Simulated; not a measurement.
# NaF11Zr2Pd, PBE: a self-consistent calculation at fixed positions

Program: an electronic-structure code (development build), plane waves with its own PAW datasets. The cell is strained, with displaced atoms. It was generated, and needn't be a real material.

## Input

Lengths are in Å, energies in eV and positions fractional. Keys for the starting density, mixing and convergence are left out.

```yaml
crystal:
  lattice:
    - [5.942753, -2.050369, 5.059909]
    - [-0.888753, 5.679689, -0.020219]
    - [-2.076754, -1.93915, 4.899704]
  atoms:
    - { symbol: Na, position: [0.003709, 0.003431, 0.015481] }
    - { symbol: F, position: [0.349187, 0.749137, 0.249355] }
    - { symbol: F, position: [0.659988, 0.275908, 0.739434] }
    - { symbol: F, position: [0.510472, 0.506, 0.496512] }
    - { symbol: F, position: [0.698551, 0.192883, 0.224413] }
    - { symbol: F, position: [0.30263, 0.779466, 0.775818] }
    - { symbol: Zr, position: [0.232536, 0.508704, 0.511246] }
    - { symbol: Zr, position: [0.769097, 0.500784, 0.494025] }
    - { symbol: Pd, position: [0.500214, 0.995225, 0.979941] }
    - { symbol: F, position: [0.98786, 0.322685, 0.349635] }
    - { symbol: F, position: [0.010187, 0.672035, 0.673985] }
    - { symbol: F, position: [0.300819, 0.220339, 0.212591] }
    - { symbol: F, position: [0.690684, 0.778461, 0.802625] }
    - { symbol: F, position: [0.102838, 0.256155, 0.728699] }
    - { symbol: F, position: [0.885458, 0.730555, 0.264375] }
kpoints:
  mp_grid: { grid: [3, 4, 4], shift: [0.0, 0.0, 0.0] }
magnetization:
  spin_polarized: false
scf:
  occupations: { method: fermi_dirac }
  lower_state_search: "off"
hamiltonian:
  pseudopotentials: { kind: paw }
  xc: pbe
basis:
  ecutwfc: 420
```

## Result

- Free energy: -25733.7230 eV per cell, -1715.5815 eV per atom (its zero depends on the PAW datasets)
- Energy extrapolated to zero smearing: -25733.6013 eV per cell
- Valence electrons: 128
- k-points at the start of the run: 26
- Spin: not polarised

Electrons near each atom are the smooth valence density's integral over a sphere (radii in Å: Na 1.40, F 0.96, Zr 1.40, Pd 1.40). The spheres may overlap, only waves up to 11 Å⁻¹ are summed, and the values aren't ionic charges.

| Atom | Electrons |
|---|---|
| Na 1 | 8.40 |
| F 2 | 6.72 |
| F 3 | 6.77 |
| F 4 | 6.75 |
| F 5 | 6.71 |
| F 6 | 6.78 |
| Zr 7 | 10.49 |
| Zr 8 | 10.61 |
| Pd 9 | 16.96 |
| F 10 | 6.75 |
| F 11 | 6.75 |
| F 12 | 6.71 |
| F 13 | 6.71 |
| F 14 | 6.75 |
| F 15 | 6.78 |

Long-wave Fourier components of the smooth valence density, as its integral over the cell times exp(-iG·r), in electrons:

| h k l | d, Å | Re | Im |
|---|---|---|---|
| 1 0 0 | 7.193 | -5.00 | 0.89 |
| 0 1 0 | 5.264 | -3.43 | 1.25 |
| 0 0 1 | 5.203 | -4.27 | 1.51 |
| 1 -1 0 | 5.014 | -14.1 | 1.18 |
| 1 0 1 | 4.939 | -12.6 | -2.02 |
| 1 -1 1 | 4.536 | -7.91 | -2.25 |
| 0 1 -1 | 4.076 | 54.8 | 2.68 |
| 1 1 0 | 3.752 | -5.89 | -2.73 |
| 1 0 -1 | 3.739 | -9.94 | 1.05 |
| 2 -1 1 | 3.635 | 2.73 | -0.21 |
| 2 0 0 | 3.597 | 3.78 | -0.89 |
| 2 -1 0 | 3.490 | 37.9 | -0.02 |
| 2 0 1 | 3.457 | 40.3 | 2.10 |
| 0 1 1 | 3.413 | 34.4 | 0.54 |

This state isn't known to be the ground state.
